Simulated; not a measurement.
# Tb2O4, PBE +U: a self-consistent calculation at fixed positions

Program: an electronic-structure code (development build), plane waves with its own PAW datasets. The cell is a known structure type with other elements put in, at an estimated volume. It was generated, and needn't be a real material.

## Input

Lengths are in Å, energies in eV and positions fractional. Keys for the starting density, mixing and convergence are left out.

```yaml
crystal:
  lattice:
    - [2.56447798, 2.56447798, 0.0]
    - [-2.56447798, 2.56447798, 0.0]
    - [0.0, 0.0, 5.12895596]
  atoms:
    - { symbol: Tb, position: [0.0, 0.0, 0.0], spin: 7.0 }
    - { symbol: Tb, position: [0.5, 0.5, 0.5], spin: -7.0 }
    - { symbol: O, position: [0.5, 0.0, 0.25] }
    - { symbol: O, position: [0.0, 0.5, 0.75] }
    - { symbol: O, position: [0.5, 0.0, 0.75] }
    - { symbol: O, position: [0.0, 0.5, 0.25] }
kpoints:
  mp_grid: { grid: [5, 5, 4], shift: [0.5, 0.5, 0.5] }
magnetization:
  spin_polarized: true
scf:
  occupations: { method: fermi_dirac }
hamiltonian:
  pseudopotentials: { kind: paw }
  xc: pbe
  hubbard:
    projectors: all-electron-ortho-atomic
    sites: [{ species: Tb, l: f, u_eff: 2.27 }]
basis:
  ecutwfc: 420
```

## Result

- Free energy: -22163.5491 eV per cell, -3693.9248 eV per atom (its zero depends on the PAW datasets)
- Energy extrapolated to zero smearing: -22163.5408 eV per cell
- Valence electrons: 62
- k-points at the start of the run: 12
- Spin: collinear
- Total spin moment of the cell: about 0.0 μB

Electrons near each atom are the smooth valence density's integral over a sphere (radii in Å: Tb 1.40, O 0.95). The spheres may overlap, only waves up to 11 Å⁻¹ are summed, and the values aren't ionic charges. The spin moments are the program's own, from other spheres that don't overlap.

| Atom | Electrons | Spin moment, μB |
|---|---|---|
| Tb 1 | 17.08 | 6.33 |
| Tb 2 | 17.08 | -6.33 |
| O 3 | 5.77 | 0.00 |
| O 4 | 5.77 | 0.00 |
| O 5 | 5.77 | 0.00 |
| O 6 | 5.77 | 0.00 |

Long-wave Fourier components of the smooth valence density, as its integral over the cell times exp(-iG·r), in electrons:

| h k l | d, Å | Re | Im |
|---|---|---|---|
| 0 1 1 | 2.961 | 22.6 | 0.00 |
| 0 1 -1 | 2.961 | 22.6 | 0.00 |
| 1 0 1 | 2.961 | 22.6 | 0.00 |
| 1 0 -1 | 2.961 | 22.6 | 0.00 |
| 0 0 2 | 2.564 | 3.69 | 0.00 |
| 1 1 0 | 2.564 | 3.69 | 0.00 |
| 1 -1 0 | 2.564 | 3.69 | 0.00 |
| 0 2 0 | 1.813 | 23.4 | 0.00 |
| 1 1 2 | 1.813 | 23.4 | 0.00 |
| 1 1 -2 | 1.813 | 23.4 | 0.00 |
| 1 -1 2 | 1.813 | 23.4 | 0.00 |
| 1 -1 -2 | 1.813 | 23.4 | 0.00 |
| 2 0 0 | 1.813 | 23.4 | 0.00 |
| 0 1 3 | 1.546 | 9.55 | 0.00 |

This state isn't known to be the ground state. An open f shell has many self-consistent states, and a run often ends in a higher one.
